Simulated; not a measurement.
# I3CsGe, PBE: a self-consistent calculation at fixed positions

Program: an electronic-structure code (development build), plane waves with its own PAW datasets. The cell is strained, with displaced atoms. It was generated, and needn't be a real material.

## Input

Lengths are in Å, energies in eV and positions fractional. Keys for the starting density, mixing and convergence are left out.

```yaml
crystal:
  lattice:
    - [4.293634, 2.449061, 3.633107]
    - [-4.309667, 2.443252, 3.656017]
    - [-0.013047, -4.894195, 3.64584]
  atoms:
    - { symbol: I, position: [0.518795, 0.95805, 0.545779] }
    - { symbol: I, position: [0.560648, 0.534253, 0.037827] }
    - { symbol: I, position: [0.965764, 0.518308, 0.530502] }
    - { symbol: Cs, position: [0.986378, 0.012469, 0.994018] }
    - { symbol: Ge, position: [0.535899, 0.551416, 0.477641] }
kpoints:
  mp_grid: { grid: [3, 3, 3], shift: [0.0, 0.5, 0.5] }
magnetization:
  spin_polarized: false
scf:
  occupations: { method: fermi_dirac }
  lower_state_search: "off"
hamiltonian:
  pseudopotentials: { kind: paw }
  xc: pbe
basis:
  ecutwfc: 420
```

## Result

- Free energy: -32508.3696 eV per cell, -6501.6739 eV per atom (its zero depends on the PAW datasets)
- Energy extrapolated to zero smearing: -32508.3695 eV per cell
- Valence electrons: 74
- k-points at the start of the run: 14
- Spin: not polarised

Electrons near each atom are the smooth valence density's integral over a sphere (radii in Å: I 1.40, Cs 1.40, Ge 1.40). The spheres may overlap, only waves up to 11 Å⁻¹ are summed, and the values aren't ionic charges.

| Atom | Electrons |
|---|---|
| I 1 | 15.16 |
| I 2 | 15.12 |
| I 3 | 15.12 |
| Cs 4 | 6.67 |
| Ge 5 | 12.73 |

Long-wave Fourier components of the smooth valence density, as its integral over the cell times exp(-iG·r), in electrons:

| h k l | d, Å | Re | Im |
|---|---|---|---|
| 0 1 0 | 6.152 | -20.2 | 12.1 |
| 1 0 0 | 6.130 | -19.5 | 13.8 |
| 0 0 1 | 6.096 | -20.1 | 2.04 |
| 0 1 1 | 4.413 | 3.87 | -0.12 |
| 1 0 1 | 4.392 | 4.65 | 1.85 |
| 1 1 0 | 4.384 | -0.34 | -16.4 |
| 1 -1 0 | 4.302 | 4.66 | 0.41 |
| 1 0 -1 | 4.256 | 3.54 | -4.84 |
| 0 1 -1 | 4.251 | 3.97 | -11.6 |
| 1 1 1 | 3.645 | 25.6 | -7.07 |
| 1 -1 -1 | 3.521 | 26.3 | 6.40 |
| 1 -1 1 | 3.508 | 24.5 | -11.7 |
| 1 1 -1 | 3.479 | 27.7 | 10.5 |
| 0 2 0 | 3.076 | 39.2 | -7.67 |

This state isn't known to be the ground state.
